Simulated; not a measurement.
# Tb4Au6B4, PBE: a self-consistent calculation at fixed positions

Program: an electronic-structure code (development build), plane waves with its own PAW datasets. The cell is a known structure type with other elements put in, then strained and with its atoms displaced. It was generated, and needn't be a real material.

## Input

Lengths are in Å, energies in eV and positions fractional. Keys for the starting density, mixing and convergence are left out.

```yaml
crystal:
  lattice:
    - [4.459459, 0.00163, -0.015569]
    - [-2.228318, 3.840726, 0.009684]
    - [-2.2803, 1.286888, 14.515754]
  atoms:
    - { symbol: Tb, position: [0.437855, 0.560874, 0.258847] }
    - { symbol: Tb, position: [0.536333, 0.430008, 0.723106] }
    - { symbol: Tb, position: [0.526839, 0.529403, 0.50511] }
    - { symbol: Tb, position: [0.977091, 0.979944, 0.00188] }
    - { symbol: Au, position: [0.031118, 0.859427, 0.189851] }
    - { symbol: Au, position: [0.958845, 0.059649, 0.816165] }
    - { symbol: Au, position: [0.230908, 0.805044, 0.599963] }
    - { symbol: Au, position: [0.792505, 0.216822, 0.393296] }
    - { symbol: Au, position: [0.398189, 0.706414, 0.079187] }
    - { symbol: Au, position: [0.676578, 0.360157, 0.92723] }
    - { symbol: B, position: [0.13344, 0.876248, 0.377335] }
    - { symbol: B, position: [0.857014, 0.121293, 0.612832] }
    - { symbol: B, position: [0.301329, 0.752537, 0.86826] }
    - { symbol: B, position: [0.654418, 0.250797, 0.130892] }
kpoints:
  mp_grid: { grid: [5, 5, 2], shift: [0.5, 0.0, 0.5] }
magnetization:
  spin_polarized: false
scf:
  occupations: { method: fermi_dirac }
  lower_state_search: "off"
hamiltonian:
  pseudopotentials: { kind: paw }
  xc: pbe
basis:
  ecutwfc: 420
```

## Result

- Free energy: -119271.4186 eV per cell, -8519.3870 eV per atom (its zero depends on the PAW datasets)
- Energy extrapolated to zero smearing: -119269.8064 eV per cell
- Valence electrons: 202
- k-points at the start of the run: 25
- Spin: not polarised

Electrons near each atom are the smooth valence density's integral over a sphere (radii in Å: Tb 1.40, Au 1.40, B 1.15). The spheres may overlap, only waves up to 11 Å⁻¹ are summed, and the values aren't ionic charges.

| Atom | Electrons |
|---|---|
| Tb 1 | 17.08 |
| Tb 2 | 16.95 |
| Tb 3 | 16.92 |
| Tb 4 | 17.28 |
| Au 5 | 18.09 |
| Au 6 | 17.98 |
| Au 7 | 17.94 |
| Au 8 | 17.84 |
| Au 9 | 18.14 |
| Au 10 | 17.99 |
| B 11 | 2.26 |
| B 12 | 2.32 |
| B 13 | 2.22 |
| B 14 | 2.32 |

Long-wave Fourier components of the smooth valence density, as its integral over the cell times exp(-iG·r), in electrons:

| h k l | d, Å | Re | Im |
|---|---|---|---|
| 0 0 1 | 14.507 | 13.3 | -1.55 |
| 0 0 2 | 7.253 | 6.15 | -4.74 |
| 0 0 3 | 4.836 | -3.87 | 5.00 |
| 1 -1 -1 | 3.843 | -1.65 | -5.96 |
| 1 0 0 | 3.841 | -9.92 | 6.69 |
| 0 1 0 | 3.826 | -5.42 | 11.4 |
| 1 0 -1 | 3.802 | 24.4 | 4.13 |
| 1 -1 0 | 3.792 | 26.6 | -2.54 |
| 0 1 1 | 3.784 | 38.2 | 6.44 |
| 1 -1 -2 | 3.642 | -9.79 | 1.93 |
| 1 0 1 | 3.630 | 11.1 | 4.11 |
| 0 0 4 | 3.627 | 10.6 | 1.42 |
| 0 1 -1 | 3.621 | -0.47 | 1.66 |
| 1 0 -2 | 3.534 | 36.3 | -2.78 |

This state isn't known to be the ground state.
